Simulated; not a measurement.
# CaSe, PBE: a self-consistent calculation at fixed positions

Program: an electronic-structure code (development build), plane waves with its own PAW datasets. The cell is a known structure type with other elements put in, at an estimated volume. It was generated, and needn't be a real material.

## Input

Lengths are in Å, energies in eV and positions fractional. Keys for the starting density, mixing and convergence are left out.

```yaml
crystal:
  lattice:
    - [0.0, 3.057101, 3.057101]
    - [3.057101, 0.0, 3.057101]
    - [3.057101, 3.057101, 0.0]
  atoms:
    - { symbol: Ca, position: [0.0, 0.0, 0.0] }
    - { symbol: Se, position: [0.5, 0.5, 0.5] }
kpoints:
  mp_grid: { grid: [5, 5, 5], shift: [0.0, 0.0, 0.0] }
magnetization:
  spin_polarized: false
scf:
  occupations: { method: fermi_dirac }
  lower_state_search: "off"
hamiltonian:
  pseudopotentials: { kind: paw }
  xc: pbe
basis:
  ecutwfc: 420
```

## Result

- Free energy: -7289.9553 eV per cell, -3644.9776 eV per atom (its zero depends on the PAW datasets)
- Energy extrapolated to zero smearing: -7289.9553 eV per cell
- Valence electrons: 26
- k-points at the start of the run: 10
- Spin: not polarised

Electrons near each atom are the smooth valence density's integral over a sphere (radii in Å: Ca 1.40, Se 1.40). The spheres may overlap, only waves up to 11 Å⁻¹ are summed, and the values aren't ionic charges.

| Atom | Electrons |
|---|---|
| Ca 1 | 8.35 |
| Se 2 | 15.04 |

Long-wave Fourier components of the smooth valence density, as its integral over the cell times exp(-iG·r), in electrons:

| h k l | d, Å | Re | Im |
|---|---|---|---|
| 0 0 1 | 3.530 | -5.77 | 0.00 |
| 0 1 0 | 3.530 | -5.77 | 0.00 |
| 1 0 0 | 3.530 | -5.77 | 0.00 |
| 1 1 1 | 3.530 | -5.77 | 0.00 |
| 0 1 1 | 3.057 | 16.7 | 0.00 |
| 1 0 1 | 3.057 | 16.7 | 0.00 |
| 1 1 0 | 3.057 | 16.7 | 0.00 |
| 1 2 1 | 2.162 | 12.3 | 0.00 |
| 2 1 1 | 2.162 | 12.3 | 0.00 |
| 0 1 -1 | 2.162 | 12.3 | 0.00 |
| 1 0 -1 | 2.162 | 12.3 | 0.00 |
| 1 1 2 | 2.162 | 12.3 | 0.00 |
| 1 -1 0 | 2.162 | 12.3 | 0.00 |
| 0 1 2 | 1.843 | -3.91 | 0.00 |

This state isn't known to be the ground state.
